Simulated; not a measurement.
# CaSnB2O6, PBE: a self-consistent calculation at fixed positions

Program: an electronic-structure code (development build), plane waves with its own PAW datasets. The cell is a slab in vacuum. It was generated, and needn't be a real material.

## Input

Lengths are in Å, energies in eV and positions fractional. Keys for the starting density, mixing and convergence are left out.

```yaml
crystal:
  lattice:
    - [4.976341, 0.0, 0.0]
    - [2.498498, 5.548883, 0.0]
    - [0.0, 0.0, 19.15923905]
  atoms:
    - { symbol: Ca, position: [0.925224, 0.96756, 0.42383934] }
    - { symbol: Sn, position: [0.244316, 0.365377, 0.53180525] }
    - { symbol: B, position: [0.622963, 0.645189, 0.47493823] }
    - { symbol: B, position: [0.87674, 0.107891, 0.59055509] }
    - { symbol: O, position: [0.436309, 0.598486, 0.52747822] }
    - { symbol: O, position: [0.888851, 0.637513, 0.48390999] }
    - { symbol: O, position: [0.458917, 0.707124, 0.40944491] }
    - { symbol: O, position: [0.006743, 0.164351, 0.52724133] }
    - { symbol: O, position: [0.601397, 0.093605, 0.57849938] }
    - { symbol: O, position: [0.421477, 0.238173, 0.43022377] }
kpoints:
  mp_grid: { grid: [4, 3, 1], shift: [0.0, 0.0, 0.0] }
magnetization:
  spin_polarized: false
scf:
  occupations: { method: fermi_dirac }
hamiltonian:
  pseudopotentials: { kind: paw }
  xc: pbe
basis:
  ecutwfc: 420
```

## Result

- Free energy: -11556.9341 eV per cell, -1155.6934 eV per atom (its zero depends on the PAW datasets)
- Energy extrapolated to zero smearing: -11556.8371 eV per cell
- Valence electrons: 66
- k-points at the start of the run: 7
- Spin: not polarised

Electrons near each atom are the smooth valence density's integral over a sphere (radii in Å: Ca 1.40, Sn 1.40, B 1.15, O 0.95). The spheres may overlap, only waves up to 11 Å⁻¹ are summed, and the values aren't ionic charges.

| Atom | Electrons |
|---|---|
| Ca 1 | 8.35 |
| Sn 2 | 12.51 |
| B 3 | 4.88 |
| B 4 | 3.55 |
| O 5 | 5.77 |
| O 6 | 5.92 |
| O 7 | 5.64 |
| O 8 | 5.75 |
| O 9 | 5.73 |
| O 10 | 5.48 |

Long-wave Fourier components of the smooth valence density, as its integral over the cell times exp(-iG·r), in electrons:

| h k l | d, Å | Re | Im |
|---|---|---|---|
| 0 0 1 | 19.159 | -60.9 | -2.18 |
| 0 0 2 | 9.580 | 47.2 | 3.15 |
| 0 0 3 | 6.386 | -29.3 | -2.11 |
| 0 1 0 | 5.549 | -1.25 | -6.99 |
| 0 1 1 | 5.330 | 8.46 | 5.88 |
| 0 1 -1 | 5.330 | -3.50 | 7.49 |
| 0 1 2 | 4.801 | -15.9 | -3.96 |
| 0 1 -2 | 4.801 | 4.62 | -7.63 |
| 0 0 4 | 4.790 | 12.0 | -1.02 |
| 1 1 0 | 4.544 | -0.23 | 9.33 |
| 1 0 0 | 4.538 | -3.42 | -4.23 |
| 1 1 1 | 4.421 | -0.49 | -10.7 |
| 1 1 -1 | 4.421 | 2.47 | -6.17 |
| 1 0 1 | 4.415 | 2.80 | 5.00 |

This state isn't known to be the ground state.
